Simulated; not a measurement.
# H8Ru2Mg4, PBE: a self-consistent calculation at fixed positions

Program: an electronic-structure code (development build), plane waves with its own PAW datasets. The cell is strained, with displaced atoms. It was generated, and needn't be a real material.

## Input

Lengths are in Å, energies in eV and positions fractional. Keys for the starting density, mixing and convergence are left out.

```yaml
crystal:
  lattice:
    - [3.530713, 4.239254, 0.016481]
    - [3.501635, -4.215037, -0.00457]
    - [-0.008202, -0.012072, -4.844047]
  atoms:
    - { symbol: H, position: [0.291516, 0.722198, 0.521296] }
    - { symbol: H, position: [0.714624, 0.264948, 0.015415] }
    - { symbol: H, position: [0.736399, 0.287092, 0.467488] }
    - { symbol: H, position: [0.262621, 0.716349, 0.999677] }
    - { symbol: Ru, position: [0.147672, 0.863509, 0.740605] }
    - { symbol: Ru, position: [0.858225, 0.108321, 0.245787] }
    - { symbol: H, position: [0.873238, 0.659636, 0.73363] }
    - { symbol: H, position: [0.127376, 0.358379, 0.233761] }
    - { symbol: H, position: [0.664559, 0.886327, 0.25177] }
    - { symbol: H, position: [0.330898, 0.133532, 0.762224] }
    - { symbol: Mg, position: [0.642883, 0.92189, 0.752241] }
    - { symbol: Mg, position: [0.347185, 0.062879, 0.272118] }
    - { symbol: Mg, position: [0.938383, 0.641933, 0.249552] }
    - { symbol: Mg, position: [0.080996, 0.351927, 0.760341] }
kpoints:
  mp_grid: { grid: [4, 4, 4], shift: [0.5, 0.5, 0.5] }
magnetization:
  spin_polarized: false
scf:
  occupations: { method: fermi_dirac, width: 0.0371 }
  lower_state_search: "off"
hamiltonian:
  pseudopotentials: { kind: paw }
  xc: pbe
basis:
  ecutwfc: 420
```

## Result

- Free energy: -19583.4191 eV per cell, -1398.8156 eV per atom (its zero depends on the PAW datasets)
- Energy extrapolated to zero smearing: -19583.4191 eV per cell
- Valence electrons: 80
- k-points at the start of the run: 32
- Spin: not polarised

Electrons near each atom are the smooth valence density's integral over a sphere (radii in Å: H 0.66, Ru 1.40, Mg 1.40). The spheres may overlap, only waves up to 11 Å⁻¹ are summed, and the values aren't ionic charges.

| Atom | Electrons |
|---|---|
| H 1 | 0.73 |
| H 2 | 0.68 |
| H 3 | 0.69 |
| H 4 | 0.70 |
| Ru 5 | 15.69 |
| Ru 6 | 15.70 |
| H 7 | 0.69 |
| H 8 | 0.67 |
| H 9 | 0.84 |
| H 10 | 0.73 |
| Mg 11 | 9.06 |
| Mg 12 | 9.07 |
| Mg 13 | 9.08 |
| Mg 14 | 9.03 |

Long-wave Fourier components of the smooth valence density, as its integral over the cell times exp(-iG·r), in electrons:

| h k l | d, Å | Re | Im |
|---|---|---|---|
| 1 0 0 | 5.425 | 21.9 | -1.60 |
| 0 1 0 | 5.388 | 24.4 | 2.28 |
| 0 0 1 | 4.844 | -0.84 | -0.10 |
| 1 -1 0 | 4.227 | -11.8 | 0.76 |
| 1 0 -1 | 3.624 | -12.0 | 2.47 |
| 0 1 1 | 3.603 | -11.8 | -2.21 |
| 1 0 1 | 3.603 | 13.5 | 0.13 |
| 0 1 -1 | 3.601 | 9.14 | 0.55 |
| 1 1 0 | 3.516 | -5.05 | 1.26 |
| 1 -1 -1 | 3.193 | 5.75 | 2.94 |
| 1 -1 1 | 3.177 | -5.35 | 1.88 |
| 1 1 -1 | 2.850 | -2.57 | 1.51 |
| 1 1 1 | 2.841 | 2.49 | 0.02 |
| 2 0 0 | 2.712 | -2.81 | -1.12 |

This state isn't known to be the ground state.
